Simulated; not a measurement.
# Pb6Sm2, PBE +U: a self-consistent calculation at fixed positions

Program: an electronic-structure code (development build), plane waves with its own PAW datasets. The cell is a known structure type with other elements put in, at an estimated volume. It was generated, and needn't be a real material.

## Input

Lengths are in Å, energies in eV and positions fractional. Keys for the starting density, mixing and convergence are left out.

```yaml
crystal:
  lattice:
    - [4.92676904, 4.92676904, 0.0]
    - [4.92676904, -4.92676904, 0.0]
    - [0.0, 0.0, 4.92676904]
  atoms:
    - { symbol: Pb, position: [0.25, 0.75, 0.5] }
    - { symbol: Pb, position: [0.75, 0.25, 0.5] }
    - { symbol: Pb, position: [0.25, 0.25, 0.5] }
    - { symbol: Pb, position: [0.75, 0.75, 0.5] }
    - { symbol: Pb, position: [0.0, 0.5, 0.0] }
    - { symbol: Pb, position: [0.5, 0.0, 0.0] }
    - { symbol: Sm, position: [0.0, 0.0, 0.0] }
    - { symbol: Sm, position: [0.5, 0.5, 0.0] }
kpoints:
  mp_grid: { grid: [3, 3, 4], shift: [0.0, 0.0, 0.5] }
magnetization:
  spin_polarized: true
scf:
  occupations: { method: fermi_dirac }
hamiltonian:
  pseudopotentials: { kind: paw }
  xc: pbe
  hubbard:
    projectors: all-electron-ortho-atomic
    sites: [{ species: Sm, l: f, u_eff: 2.1 }]
basis:
  ecutwfc: 420
```

## Result

- Free energy: -87930.2312 eV per cell, -10991.2789 eV per atom (its zero depends on the PAW datasets)
- Energy extrapolated to zero smearing: -87930.1560 eV per cell
- Valence electrons: 116
- k-points at the start of the run: 18 (the crystal's symmetry wasn't imposed)
- Spin: collinear
- Total spin moment of the cell: about 0.0 μB

Electrons near each atom are the smooth valence density's integral over a sphere (radii in Å: Pb 1.40, Sm 1.40). The spheres may overlap, only waves up to 11 Å⁻¹ are summed, and the values aren't ionic charges. The spin moments are the program's own, from other spheres that don't overlap.

| Atom | Electrons | Spin moment, μB |
|---|---|---|
| Pb 1 | 12.03 | 0.00 |
| Pb 2 | 12.03 | 0.00 |
| Pb 3 | 12.03 | 0.00 |
| Pb 4 | 12.03 | 0.00 |
| Pb 5 | 12.03 | 0.00 |
| Pb 6 | 12.03 | 0.00 |
| Sm 7 | 13.77 | -5.82 |
| Sm 8 | 13.77 | 5.82 |

Long-wave Fourier components of the smooth valence density, as its integral over the cell times exp(-iG·r), in electrons:

| h k l | d, Å | Re | Im |
|---|---|---|---|
| 0 0 1 | 4.927 | 3.02 | 0.00 |
| 1 1 0 | 4.927 | 3.05 | 0.00 |
| 1 -1 0 | 4.927 | 3.05 | 0.00 |
| 0 2 0 | 3.484 | 2.57 | 0.00 |
| 1 1 1 | 3.484 | 2.59 | 0.00 |
| 1 1 -1 | 3.484 | 2.59 | 0.00 |
| 1 -1 1 | 3.484 | 2.59 | 0.00 |
| 1 -1 -1 | 3.484 | 2.59 | 0.00 |
| 2 0 0 | 3.484 | 2.58 | 0.00 |
| 0 2 1 | 2.845 | 58.9 | 0.00 |
| 0 2 -1 | 2.845 | 58.9 | 0.00 |
| 2 0 1 | 2.845 | 58.9 | 0.00 |
| 2 0 -1 | 2.845 | 58.9 | 0.00 |
| 0 0 2 | 2.463 | 49.5 | 0.00 |

This state isn't known to be the ground state. An open f shell has many self-consistent states, and a run often ends in a higher one.
